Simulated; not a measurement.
# Ba2Mn2P2As2, a composed functional: a self-consistent calculation at fixed positions

Program: an electronic-structure code (development build), plane waves with its own PAW datasets. The cell is a known structure type with other elements put in, then strained and with its atoms displaced. It was generated, and needn't be a real material.

## Input

Lengths are in Å, energies in eV and positions fractional. Keys for the starting density, mixing and convergence are left out.

```yaml
crystal:
  lattice:
    - [4.430214, 0.057526, -0.206171]
    - [0.057526, 4.433419, 0.061601]
    - [-0.468849, 0.140085, 10.330233]
  atoms:
    - { symbol: Ba, position: [0.228102, 0.232792, 0.333113] }
    - { symbol: Ba, position: [0.758475, 0.765553, 0.668362] }
    - { symbol: Mn, position: [0.239731, 0.771783, 0.993271] }
    - { symbol: Mn, position: [0.75883, 0.258628, 0.008257] }
    - { symbol: P, position: [0.747862, 0.744198, 0.165372] }
    - { symbol: P, position: [0.273487, 0.254247, 0.867465] }
    - { symbol: As, position: [0.253424, 0.770829, 0.497881] }
    - { symbol: As, position: [0.751402, 0.22748, 0.485365] }
kpoints:
  mp_grid: { grid: [4, 4, 2], shift: [0.0, 0.0, 0.0] }
magnetization:
  spin_polarized: false
scf:
  occupations: { method: fermi_dirac, width: 0.0126 }
  lower_state_search: "off"
hamiltonian:
  pseudopotentials: { kind: paw }
  xc: { exchange: { rpbe: 0.7, pbe: 0.3 }, correlation: pbe }
basis:
  ecutwfc: 420
```

## Result

- Free energy: -30949.5032 eV per cell, -3868.6879 eV per atom (its zero depends on the PAW datasets)
- Energy extrapolated to zero smearing: -30949.4961 eV per cell
- Valence electrons: 90
- k-points at the start of the run: 20
- Spin: not polarised

Electrons near each atom are the smooth valence density's integral over a sphere (radii in Å: Ba 1.40, Mn 1.40, P 1.39, As 1.40). The spheres may overlap, only waves up to 11 Å⁻¹ are summed, and the values aren't ionic charges.

| Atom | Electrons |
|---|---|
| Ba 1 | 7.66 |
| Ba 2 | 7.56 |
| Mn 3 | 14.00 |
| Mn 4 | 14.00 |
| P 5 | 4.14 |
| P 6 | 4.31 |
| As 7 | 14.19 |
| As 8 | 14.18 |

Long-wave Fourier components of the smooth valence density, as its integral over the cell times exp(-iG·r), in electrons:

| h k l | d, Å | Re | Im |
|---|---|---|---|
| 0 0 1 | 10.294 | -3.38 | -2.21 |
| 0 0 2 | 5.147 | 42.7 | 2.96 |
| 0 1 0 | 4.431 | 5.38 | -0.11 |
| 1 0 0 | 4.415 | 1.93 | 0.06 |
| 1 0 -1 | 4.200 | 3.43 | 0.31 |
| 0 1 1 | 4.114 | -9.62 | -0.69 |
| 0 1 -1 | 4.027 | 3.74 | -0.50 |
| 1 0 1 | 3.928 | -1.59 | -1.02 |
| 1 0 -2 | 3.515 | -11.6 | -1.21 |
| 0 0 3 | 3.431 | 5.30 | -2.48 |
| 0 1 2 | 3.408 | 14.6 | -0.23 |
| 0 1 -2 | 3.310 | -7.07 | -1.32 |
| 1 0 2 | 3.208 | 11.4 | -1.01 |
| 1 1 0 | 3.172 | 30.7 | -2.25 |

This state isn't known to be the ground state.
